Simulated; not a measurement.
# O7Zr4, PBE: a self-consistent calculation at fixed positions

Program: an electronic-structure code (development build), plane waves with its own PAW datasets. The cell is a crystal's, with a point defect. It was generated, and needn't be a real material.

## Input

Lengths are in Å, energies in eV and positions fractional. Keys for the starting density, mixing and convergence are left out.

```yaml
crystal:
  lattice:
    - [4.877795, -0.059723, 0.040813]
    - [-0.060513, 5.132282, -0.049501]
    - [-0.776782, -0.03975, 4.989523]
  atoms:
    - { symbol: O, position: [0.450365, 0.745027, 0.484018] }
    - { symbol: O, position: [0.553518, 0.274741, 0.031686] }
    - { symbol: O, position: [0.443577, 0.75134, 0.961671] }
    - { symbol: Zr, position: [0.289504, 0.036008, 0.197504] }
    - { symbol: Zr, position: [0.723207, 0.54352, 0.295348] }
    - { symbol: Zr, position: [0.70924, 0.929619, 0.791123] }
    - { symbol: Zr, position: [0.282733, 0.454592, 0.708349] }
    - { symbol: O, position: [0.089503, 0.33705, 0.352763] }
    - { symbol: O, position: [0.913719, 0.826791, 0.152643] }
    - { symbol: O, position: [0.925572, 0.671105, 0.658403] }
    - { symbol: O, position: [0.079887, 0.173738, 0.861846] }
kpoints:
  mp_grid: { grid: [4, 4, 4], shift: [0.0, 0.5, 0.5] }
magnetization:
  spin_polarized: false
scf:
  occupations: { method: fermi_dirac }
  lower_state_search: "off"
hamiltonian:
  pseudopotentials: { kind: paw }
  xc: pbe
basis:
  ecutwfc: 420
```

## Result

- Free energy: -20722.1214 eV per cell, -1883.8292 eV per atom (its zero depends on the PAW datasets)
- Energy extrapolated to zero smearing: -20722.1198 eV per cell
- Valence electrons: 90
- k-points at the start of the run: 32
- Spin: not polarised

Electrons near each atom are the smooth valence density's integral over a sphere (radii in Å: O 0.95, Zr 1.40). The spheres may overlap, only waves up to 11 Å⁻¹ are summed, and the values aren't ionic charges.

| Atom | Electrons |
|---|---|
| O 1 | 5.91 |
| O 2 | 5.89 |
| O 3 | 5.98 |
| Zr 4 | 10.70 |
| Zr 5 | 10.88 |
| Zr 6 | 11.05 |
| Zr 7 | 10.83 |
| O 8 | 5.86 |
| O 9 | 5.91 |
| O 10 | 5.92 |
| O 11 | 5.87 |

Long-wave Fourier components of the smooth valence density, as its integral over the cell times exp(-iG·r), in electrons:

| h k l | d, Å | Re | Im |
|---|---|---|---|
| 0 1 0 | 5.130 | -1.74 | 7.24 |
| 0 0 1 | 4.995 | 5.84 | -0.11 |
| 1 0 0 | 4.825 | -4.09 | -1.96 |
| 1 0 -1 | 3.755 | -5.10 | 0.97 |
| 0 1 -1 | 3.614 | 15.1 | -4.46 |
| 1 -1 0 | 3.562 | 11.7 | 4.30 |
| 0 1 1 | 3.545 | 10.1 | -4.85 |
| 1 1 0 | 3.469 | -12.0 | -4.94 |
| 1 0 1 | 3.242 | -3.24 | 1.19 |
| 1 -1 -1 | 3.039 | 22.0 | -5.62 |
| 1 1 -1 | 3.021 | 20.8 | 3.86 |
| 1 -1 1 | 2.779 | -15.2 | -3.66 |
| 1 1 1 | 2.704 | -9.28 | 1.89 |
| 0 2 0 | 2.565 | -5.27 | 3.00 |

This state isn't known to be the ground state.
